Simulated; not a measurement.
# CF6Rb2, r2SCAN: a self-consistent calculation at fixed positions

Program: an electronic-structure code (development build), plane waves with its own PAW datasets. The cell is a known structure type with other elements put in, at an estimated volume. It was generated, and needn't be a real material.

## Input

Lengths are in Å, energies in eV and positions fractional. Keys for the starting density, mixing and convergence are left out.

```yaml
crystal:
  lattice:
    - [2.943874, 5.098936, 0.0]
    - [-2.943874, 5.098936, 0.0]
    - [0.0, 0.0, 4.635155]
  atoms:
    - { symbol: C, position: [0.0, 0.0, 0.0] }
    - { symbol: F, position: [0.3151, 0.8425, 0.2231] }
    - { symbol: F, position: [0.8424, 0.3151, 0.2231] }
    - { symbol: F, position: [0.8425, 0.8424, 0.2231] }
    - { symbol: F, position: [0.1576, 0.1575, 0.7769] }
    - { symbol: F, position: [0.1575, 0.6849, 0.7769] }
    - { symbol: F, position: [0.6849, 0.1576, 0.7769] }
    - { symbol: Rb, position: [0.3333, 0.3334, 0.2971] }
    - { symbol: Rb, position: [0.6667, 0.6666, 0.7029] }
kpoints:
  mp_grid: { grid: [4, 4, 4], shift: [0.0, 0.0, 0.0] }
magnetization:
  spin_polarized: false
scf:
  occupations: { method: fermi_dirac, width: 0.0779 }
  lower_state_search: "off"
hamiltonian:
  pseudopotentials: { kind: paw }
  xc: r2scan
basis:
  ecutwfc: 500
```

## Result

- Free energy: -11661.7379 eV per cell, -1295.7487 eV per atom (its zero depends on the PAW datasets)
- Energy extrapolated to zero smearing: -11661.7379 eV per cell
- Valence electrons: 64
- k-points at the start of the run: 24
- Spin: not polarised

Electrons near each atom are the smooth valence density's integral over a sphere (radii in Å: C 1.06, F 0.96, Rb 1.40). The spheres may overlap, only waves up to 11 Å⁻¹ are summed, and the values aren't ionic charges.

| Atom | Electrons |
|---|---|
| C 1 | 2.79 |
| F 2 | 6.57 |
| F 3 | 6.57 |
| F 4 | 6.57 |
| F 5 | 6.57 |
| F 6 | 6.57 |
| F 7 | 6.57 |
| Rb 8 | 7.47 |
| Rb 9 | 7.47 |

Long-wave Fourier components of the smooth valence density, as its integral over the cell times exp(-iG·r), in electrons:

| h k l | d, Å | Re | Im |
|---|---|---|---|
| 0 1 0 | 5.099 | 5.41 | 0.00 |
| 1 0 0 | 5.099 | 5.41 | 0.00 |
| 1 1 0 | 5.099 | 5.41 | 0.00 |
| 0 0 1 | 4.635 | 5.51 | 0.00 |
| 0 1 1 | 3.430 | 5.26 | 0.00 |
| 0 1 -1 | 3.430 | 4.29 | 0.00 |
| 1 0 1 | 3.430 | 5.26 | 0.00 |
| 1 0 -1 | 3.430 | 4.29 | 0.00 |
| 1 1 1 | 3.430 | 4.29 | 0.00 |
| 1 1 -1 | 3.430 | 5.26 | 0.00 |
| 1 -1 0 | 2.944 | -0.65 | -0.01 |
| 1 2 0 | 2.944 | -0.65 | -0.01 |
| 2 1 0 | 2.944 | -0.65 | 0.01 |
| 0 2 0 | 2.550 | -16.4 | 0.00 |

This state isn't known to be the ground state.
